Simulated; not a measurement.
# Rh2LuSi2, r2SCAN +U: a self-consistent calculation at fixed positions

Program: an electronic-structure code (development build), plane waves with its own PAW datasets. The cell is strained, with displaced atoms. It was generated, and needn't be a real material.

## Input

Lengths are in Å, energies in eV and positions fractional. Keys for the starting density, mixing and convergence are left out.

```yaml
crystal:
  lattice:
    - [0.059665, 3.873529, -0.015827]
    - [3.862563, 0.059665, 0.037865]
    - [1.914399, 1.986124, -4.809987]
  atoms:
    - { symbol: Rh, position: [0.725558, 0.271864, 0.510165] }
    - { symbol: Rh, position: [0.3227, 0.715244, 0.507411] }
    - { symbol: Lu, position: [0.992212, 0.027489, 0.968963] }
    - { symbol: Si, position: [0.384293, 0.345252, 0.286561] }
    - { symbol: Si, position: [0.640971, 0.615249, 0.71164] }
kpoints:
  mp_grid: { grid: [5, 5, 4], shift: [0.5, 0.0, 0.0] }
magnetization:
  spin_polarized: true
  magnetic_field: -107.98
scf:
  occupations: { method: fermi_dirac }
hamiltonian:
  pseudopotentials: { kind: paw }
  xc: r2scan
  hubbard:
    projectors: all-electron-ortho-atomic
    sites: [{ species: Rh, l: d, u: 3.57, j: 0.8 }]
basis:
  ecutwfc: 500
```

## Result

- Free energy: -28848.8260 eV per cell, -5769.7652 eV per atom (its zero depends on the PAW datasets)
- Energy extrapolated to zero smearing: -28848.7831 eV per cell
- Valence electrons: 67
- k-points at the start of the run: 51
- Spin: collinear, with every site's spin moment under 0.01 μB

Electrons near each atom are the smooth valence density's integral over a sphere (radii in Å: Rh 1.40, Lu 1.40, Si 1.40). The spheres may overlap, only waves up to 11 Å⁻¹ are summed, and the values aren't ionic charges.

| Atom | Electrons |
|---|---|
| Rh 1 | 17.57 |
| Rh 2 | 17.59 |
| Lu 3 | 22.94 |
| Si 4 | 4.67 |
| Si 5 | 5.75 |

Long-wave Fourier components of the smooth valence density, as its integral over the cell times exp(-iG·r), in electrons:

| h k l | d, Å | Re | Im |
|---|---|---|---|
| 0 0 1 | 4.820 | -8.66 | 5.67 |
| 0 1 0 | 3.608 | 12.0 | -3.72 |
| 1 0 1 | 3.604 | 23.6 | 3.23 |
| 1 0 0 | 3.582 | 9.16 | 2.27 |
| 0 1 1 | 3.560 | 21.5 | 0.07 |
| 1 1 1 | 2.777 | -1.78 | 4.64 |
| 1 -1 0 | 2.692 | 0.07 | 6.52 |
| 0 1 -1 | 2.494 | 18.2 | -5.06 |
| 1 0 2 | 2.483 | 9.80 | 7.75 |
| 1 0 -1 | 2.462 | 21.3 | -2.78 |
| 0 1 2 | 2.446 | 12.1 | 3.64 |
| 1 1 0 | 2.415 | 31.8 | -3.78 |
| 0 0 2 | 2.410 | 30.0 | 3.67 |
| 1 1 2 | 2.398 | 30.5 | 0.05 |

This state isn't known to be the ground state.
